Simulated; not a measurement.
# Ga2Te4Cl2, r2SCAN: a self-consistent calculation at fixed positions

Program: an electronic-structure code (development build), plane waves with its own PAW datasets. The cell is a known structure type with other elements put in, then strained and with its atoms displaced. It was generated, and needn't be a real material.

## Input

Lengths are in Å, energies in eV and positions fractional. Keys for the starting density, mixing and convergence are left out.

```yaml
crystal:
  lattice:
    - [-0.115626, -0.068358, 6.664291]
    - [4.057459, -4.163337, 3.303127]
    - [4.139399, 4.129651, -3.445096]
  atoms:
    - { symbol: Ga, position: [0.765511, 0.496187, 0.514715] }
    - { symbol: Ga, position: [0.24265, 0.501791, 0.487359] }
    - { symbol: Te, position: [0.676679, 0.496625, 0.835839] }
    - { symbol: Te, position: [0.153315, 0.167141, 0.500346] }
    - { symbol: Te, position: [0.348232, 0.495004, 0.165434] }
    - { symbol: Te, position: [0.849658, 0.835914, 0.50091] }
    - { symbol: Cl, position: [0.255882, 0.003657, 0.983521] }
    - { symbol: Cl, position: [0.762515, 0.980201, 0.011917] }
kpoints:
  mp_grid: { grid: [4, 3, 3], shift: [0.0, 0.5, 0.5] }
magnetization:
  spin_polarized: false
scf:
  occupations: { method: fermi_dirac }
  lower_state_search: "off"
hamiltonian:
  pseudopotentials: { kind: paw }
  xc: r2scan
basis:
  ecutwfc: 500
```

## Result

- Free energy: -37727.4269 eV per cell, -4715.9284 eV per atom (its zero depends on the PAW datasets)
- Energy extrapolated to zero smearing: -37727.2880 eV per cell
- Valence electrons: 104
- k-points at the start of the run: 19
- Spin: not polarised

Electrons near each atom are the smooth valence density's integral over a sphere (radii in Å: Ga 1.40, Te 1.40, Cl 1.28). The spheres may overlap, only waves up to 11 Å⁻¹ are summed, and the values aren't ionic charges.

| Atom | Electrons |
|---|---|
| Ga 1 | 12.28 |
| Ga 2 | 12.19 |
| Te 3 | 14.05 |
| Te 4 | 14.07 |
| Te 5 | 14.05 |
| Te 6 | 14.05 |
| Cl 7 | 6.06 |
| Cl 8 | 6.06 |

Long-wave Fourier components of the smooth valence density, as its integral over the cell times exp(-iG·r), in electrons:

| h k l | d, Å | Re | Im |
|---|---|---|---|
| 0 1 0 | 5.829 | -24.6 | -0.40 |
| 0 0 1 | 5.779 | -24.3 | 0.36 |
| 1 0 -1 | 5.258 | -3.09 | -0.79 |
| 1 1 -1 | 5.229 | -4.06 | 0.50 |
| 1 0 0 | 5.124 | 3.56 | 0.83 |
| 1 1 0 | 5.082 | 0.72 | -0.46 |
| 0 1 -1 | 4.112 | 6.96 | 0.33 |
| 0 1 1 | 4.096 | 6.86 | 0.53 |
| 2 1 -1 | 3.330 | 13.2 | -1.69 |
| 1 0 -2 | 3.259 | 28.4 | -1.28 |
| 1 1 -2 | 3.256 | -27.8 | 1.01 |
| 1 -1 -1 | 3.251 | -29.2 | 0.87 |
| 1 2 -1 | 3.230 | 28.7 | -0.76 |
| 1 -1 0 | 3.222 | 29.0 | -1.10 |

This state isn't known to be the ground state.
